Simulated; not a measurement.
# Na2F4H2I, PBE: a self-consistent calculation at fixed positions

Program: an electronic-structure code (development build), plane waves with its own PAW datasets. The cell is a crystal's, with a point defect. It was generated, and needn't be a real material.

## Input

Lengths are in Å, energies in eV and positions fractional. Keys for the starting density, mixing and convergence are left out.

```yaml
crystal:
  lattice:
    - [-4.378878, -3.573166, -0.10929]
    - [1.323384, -1.662012, -3.154354]
    - [1.537382, -5.762262, 3.13309]
  atoms:
    - { symbol: Na, position: [0.988334, 0.001111, 0.025041] }
    - { symbol: Na, position: [0.008448, 0.497615, 0.492431] }
    - { symbol: F, position: [0.741116, 0.011956, 0.41678] }
    - { symbol: F, position: [0.73415, 0.48807, 0.899643] }
    - { symbol: F, position: [0.224975, 0.504605, 0.098094] }
    - { symbol: F, position: [0.248735, 0.976582, 0.589586] }
    - { symbol: H, position: [0.486903, 0.994107, 0.512623] }
    - { symbol: H, position: [0.498091, 0.480924, 0.016385] }
    - { symbol: I, position: [0.575685, 0.971146, 0.710784] }
kpoints:
  mp_grid: { grid: [4, 5, 3], shift: [0.5, 0.0, 0.5] }
magnetization:
  spin_polarized: false
scf:
  occupations: { method: fermi_dirac }
  lower_state_search: "off"
hamiltonian:
  pseudopotentials: { kind: paw }
  xc: pbe
basis:
  ecutwfc: 420
```

## Result

- Free energy: -13747.9004 eV per cell, -1527.5445 eV per atom (its zero depends on the PAW datasets)
- Energy extrapolated to zero smearing: -13747.8609 eV per cell
- Valence electrons: 65
- k-points at the start of the run: 30
- Spin: not polarised

Electrons near each atom are the smooth valence density's integral over a sphere (radii in Å: Na 1.40, F 0.96, H 0.66, I 1.40). The spheres may overlap, only waves up to 11 Å⁻¹ are summed, and the values aren't ionic charges.

| Atom | Electrons |
|---|---|
| Na 1 | 8.18 |
| Na 2 | 8.24 |
| F 3 | 6.84 |
| F 4 | 6.69 |
| F 5 | 6.66 |
| F 6 | 6.73 |
| H 7 | 0.80 |
| H 8 | 0.53 |
| I 9 | 15.71 |

Long-wave Fourier components of the smooth valence density, as its integral over the cell times exp(-iG·r), in electrons:

| h k l | d, Å | Re | Im |
|---|---|---|---|
| 0 0 1 | 6.285 | -4.24 | 13.2 |
| 1 0 0 | 5.285 | 1.76 | 6.43 |
| 1 0 1 | 5.013 | -3.49 | -14.9 |
| 0 1 0 | 3.794 | 11.6 | 2.09 |
| 1 0 -1 | 3.483 | 8.79 | 11.5 |
| 0 1 1 | 3.344 | -11.3 | 8.91 |
| 1 0 2 | 3.255 | 2.66 | -2.58 |
| 0 1 -1 | 3.161 | -6.53 | -10.6 |
| 0 0 2 | 3.143 | 13.5 | -6.97 |
| 1 1 1 | 3.100 | 25.4 | -9.42 |
| 1 -1 0 | 3.084 | -10.6 | 7.08 |
| 1 1 0 | 3.080 | -8.63 | 3.77 |
| 1 -1 1 | 2.956 | 22.5 | -9.29 |
| 2 0 1 | 2.819 | 6.09 | 5.58 |

This state isn't known to be the ground state.
